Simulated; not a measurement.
# SiC3H5F, B3LYP: a self-consistent calculation at fixed positions

Program: an electronic-structure code (development build), plane waves with its own PAW datasets. The system is an isolated atom, molecule or cluster in a periodic box.

## Input

Lengths are in Å, energies in eV and positions fractional. Keys for the starting density, mixing and convergence are left out.

```yaml
crystal:
  lattice:
    - [14.672864, 0.0, 0.0]
    - [0.0, 14.957529, 0.0]
    - [0.0, 0.0, 14.79089]
  atoms:
    - { symbol: Si, position: [0.43400871, 0.405019626, 0.569480597] }
    - { symbol: C, position: [0.483727507, 0.446755236, 0.505795845] }
    - { symbol: C, position: [0.558285056, 0.490399974, 0.435560526] }
    - { symbol: C, position: [0.531664948, 0.593261627, 0.426362862] }
    - { symbol: H, position: [0.371436948, 0.36436792, 0.631526992] }
    - { symbol: H, position: [0.551503337, 0.446963347, 0.376006303] }
    - { symbol: H, position: [0.628563052, 0.48645079, 0.466965994] }
    - { symbol: H, position: [0.458436546, 0.589352395, 0.411343431] }
    - { symbol: F, position: [0.54919767, 0.63563208, 0.501973051] }
    - { symbol: H, position: [0.568928933, 0.615614783, 0.368473008] }
kpoints:
  mp_grid: { grid: [1, 1, 1], shift: [0, 0, 0] }
magnetization:
  spin_polarized: false
scf:
  occupations: { method: fermi_dirac, width: 0.0377 }
hamiltonian:
  pseudopotentials: { kind: paw }
  xc: b3lyp
basis:
  ecutwfc: 420
```

## Result

- Free energy: -2280.0070 eV per cell, -228.0007 eV per atom (its zero depends on the PAW datasets)
- Valence electrons: 28
- k-points at the start of the run: 1
- Spin: not polarised

Electrons near each atom are the smooth valence density's integral over a sphere (radii in Å: Si 1.40, C 1.06, H 0.66, F 0.96). The spheres may overlap, only waves up to 11 Å⁻¹ are summed, and the values aren't ionic charges.

| Atom | Electrons |
|---|---|
| Si 1 | 4.80 |
| C 2 | 4.26 |
| C 3 | 4.37 |
| C 4 | 5.05 |
| H 5 | 0.72 |
| H 6 | 0.87 |
| H 7 | 0.83 |
| H 8 | 0.89 |
| F 9 | 6.91 |
| H 10 | 0.92 |

Long-wave Fourier components of the smooth valence density, as its integral over the cell times exp(-iG·r), in electrons:

| h k l | d, Å | Re | Im |
|---|---|---|---|
| 0 1 0 | 14.957 | -22.7 | 3.86 |
| 0 0 1 | 14.791 | -25.3 | -2.87 |
| 1 0 0 | 14.673 | -25.6 | 2.91 |
| 0 1 1 | 10.517 | 23.0 | -1.09 |
| 0 1 -1 | 10.517 | 17.8 | -6.68 |
| 1 1 0 | 10.475 | 17.4 | -6.40 |
| 1 -1 0 | 10.475 | 24.0 | 1.51 |
| 1 0 1 | 10.417 | 25.6 | 0.01 |
| 1 0 -1 | 10.417 | 20.8 | -5.73 |
| 1 1 1 | 8.548 | -20.0 | 3.03 |
| 1 1 -1 | 8.548 | -11.6 | 9.46 |
| 1 -1 1 | 8.548 | -21.4 | -3.78 |
| 1 -1 -1 | 8.548 | -21.9 | 0.67 |
| 0 2 0 | 7.479 | 10.3 | -4.42 |

This state isn't known to be the ground state.
